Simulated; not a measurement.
# Cs2Sm2Zn2Te6, r2SCAN: a self-consistent calculation at fixed positions

Program: an electronic-structure code (development build), plane waves with its own PAW datasets. The cell is a slab in vacuum. It was generated, and needn't be a real material.

## Input

Lengths are in Å, energies in eV and positions fractional. Keys for the starting density, mixing and convergence are left out.

```yaml
crystal:
  lattice:
    - [14.91083, 0.0, 0.0]
    - [-0.670038, 4.451802, 0.0]
    - [0.0, 0.0, 15.228726]
  atoms:
    - { symbol: Cs, position: [0.585251, 0.91549, 0.225898] }
    - { symbol: Cs, position: [0.926092, 0.596685, 0.441227] }
    - { symbol: Sm, position: [0.923383, 0.088741, 0.100283] }
    - { symbol: Sm, position: [0.26108, 0.268979, 0.337429] }
    - { symbol: Zn, position: [0.731498, 0.488155, 0.032919] }
    - { symbol: Zn, position: [0.113552, 0.674526, 0.184958] }
    - { symbol: Te, position: [0.80918, 0.531714, 0.189935] }
    - { symbol: Te, position: [0.301589, 0.770737, 0.192502] }
    - { symbol: Te, position: [0.057602, 0.643652, 0.02278] }
    - { symbol: Te, position: [0.547823, 0.380597, 0.014788] }
    - { symbol: Te, position: [0.461055, 0.356417, 0.394832] }
    - { symbol: Te, position: [0.051846, 0.163379, 0.269478] }
kpoints:
  mp_grid: { grid: [2, 4, 1], shift: [0.5, 0.5, 0.0] }
magnetization:
  spin_polarized: false
scf:
  occupations: { method: gaussian, width: 0.0432 }
  lower_state_search: standard
hamiltonian:
  pseudopotentials: { kind: paw }
  xc: r2scan
basis:
  ecutwfc: 500
```

## Result

- Free energy: -76506.1767 eV per cell, -6375.5147 eV per atom (its zero depends on the PAW datasets)
- Energy extrapolated to zero smearing: -76506.1635 eV per cell
- Valence electrons: 170
- k-points at the start of the run: 4
- Spin: not polarised

Electrons near each atom are the smooth valence density's integral over a sphere (radii in Å: Cs 1.40, Sm 1.40, Zn 1.40, Te 1.40). The spheres may overlap, only waves up to 11 Å⁻¹ are summed, and the values aren't ionic charges.

| Atom | Electrons |
|---|---|
| Cs 1 | 6.69 |
| Cs 2 | 6.67 |
| Sm 3 | 13.62 |
| Sm 4 | 13.62 |
| Zn 5 | 10.95 |
| Zn 6 | 11.13 |
| Te 7 | 14.20 |
| Te 8 | 14.08 |
| Te 9 | 14.15 |
| Te 10 | 13.95 |
| Te 11 | 14.03 |
| Te 12 | 14.20 |

Long-wave Fourier components of the smooth valence density, as its integral over the cell times exp(-iG·r), in electrons:

| h k l | d, Å | Re | Im |
|---|---|---|---|
| 0 0 1 | 15.229 | 42.5 | -105 |
| 1 0 0 | 14.745 | 20.0 | -6.32 |
| 1 0 1 | 10.593 | 0.29 | 4.54 |
| 1 0 -1 | 10.593 | 31.5 | 38.7 |
| 0 0 2 | 7.614 | -5.29 | -19.4 |
| 2 0 0 | 7.372 | 18.0 | -2.09 |
| 1 0 2 | 6.766 | 10.1 | 1.22 |
| 1 0 -2 | 6.766 | -30.5 | 49.0 |
| 2 0 1 | 6.636 | 7.37 | -18.2 |
| 2 0 -1 | 6.636 | -1.23 | -21.5 |
| 2 0 2 | 5.296 | 24.2 | 6.31 |
| 2 0 -2 | 5.296 | 27.2 | -13.1 |
| 0 0 3 | 5.076 | 12.9 | -12.1 |
| 3 0 0 | 4.915 | -1.60 | -1.99 |

This state isn't known to be the ground state.
